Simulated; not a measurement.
# S8SnMo6, PBE: a self-consistent calculation at fixed positions

Program: an electronic-structure code (development build), plane waves with its own PAW datasets. The cell is strained, with displaced atoms. It was generated, and needn't be a real material.

## Input

Lengths are in Å, energies in eV and positions fractional. Keys for the starting density, mixing and convergence are left out.

```yaml
crystal:
  lattice:
    - [6.592652, 0.002087, -0.019599]
    - [0.036611, 6.662893, 0.017113]
    - [0.014936, 0.051934, 6.587813]
  atoms:
    - { symbol: S, position: [0.359083, 0.110139, 0.746629] }
    - { symbol: S, position: [0.747826, 0.396549, 0.119995] }
    - { symbol: S, position: [0.13833, 0.750846, 0.377729] }
    - { symbol: S, position: [0.628998, 0.869576, 0.257894] }
    - { symbol: S, position: [0.259206, 0.633813, 0.896023] }
    - { symbol: S, position: [0.881078, 0.266129, 0.627733] }
    - { symbol: S, position: [0.23392, 0.245058, 0.221796] }
    - { symbol: S, position: [0.769481, 0.762713, 0.751835] }
    - { symbol: Sn, position: [0.997412, 0.981773, 0.007441] }
    - { symbol: Mo, position: [0.212594, 0.418612, 0.579325] }
    - { symbol: Mo, position: [0.564756, 0.232552, 0.435953] }
    - { symbol: Mo, position: [0.405611, 0.550852, 0.220493] }
    - { symbol: Mo, position: [0.794064, 0.580389, 0.457175] }
    - { symbol: Mo, position: [0.441763, 0.779481, 0.579409] }
    - { symbol: Mo, position: [0.570089, 0.445304, 0.790214] }
kpoints:
  mp_grid: { grid: [3, 3, 3], shift: [0.5, 0.0, 0.0] }
magnetization:
  spin_polarized: false
scf:
  occupations: { method: gaussian, width: 0.0388 }
  lower_state_search: "off"
hamiltonian:
  pseudopotentials: { kind: paw }
  xc: pbe
basis:
  ecutwfc: 420
```

## Result

- Free energy: -42985.3362 eV per cell, -2865.6891 eV per atom (its zero depends on the PAW datasets)
- Energy extrapolated to zero smearing: -42985.3322 eV per cell
- Valence electrons: 146
- k-points at the start of the run: 14
- Spin: not polarised

Electrons near each atom are the smooth valence density's integral over a sphere (radii in Å: S 1.32, Sn 1.40, Mo 1.40). The spheres may overlap, only waves up to 11 Å⁻¹ are summed, and the values aren't ionic charges.

| Atom | Electrons |
|---|---|
| S 1 | 5.40 |
| S 2 | 5.39 |
| S 3 | 5.48 |
| S 4 | 5.37 |
| S 5 | 5.49 |
| S 6 | 5.52 |
| S 7 | 5.42 |
| S 8 | 5.55 |
| Sn 9 | 11.97 |
| Mo 10 | 12.73 |
| Mo 11 | 12.67 |
| Mo 12 | 12.86 |
| Mo 13 | 12.83 |
| Mo 14 | 12.80 |
| Mo 15 | 12.76 |

Long-wave Fourier components of the smooth valence density, as the integral over the cell of the density times exp(-iG·r), in electrons:

| h k l | d, Å | Re | Im |
|---|---|---|---|
| 0 1 0 | 6.662 | -28.8 | 2.07 |
| 1 0 0 | 6.593 | -24.4 | -1.77 |
| 0 0 1 | 6.588 | -25.8 | 2.71 |
| 0 1 1 | 4.709 | 17.3 | -0.11 |
| 1 1 0 | 4.700 | 16.8 | 1.27 |
| 1 -1 0 | 4.673 | 16.2 | -0.70 |
| 1 0 -1 | 4.662 | 15.4 | -0.67 |
| 0 1 -1 | 4.660 | 15.0 | 1.75 |
| 1 0 1 | 4.658 | 15.4 | -2.94 |
| 1 1 1 | 3.838 | 27.5 | -0.26 |
| 1 -1 -1 | 3.825 | 16.6 | -0.20 |
| 1 1 -1 | 3.814 | 15.0 | 3.67 |
| 1 -1 1 | 3.797 | 17.8 | 0.30 |
| 0 2 0 | 3.331 | 3.45 | 4.50 |

This state isn't known to be the ground state.
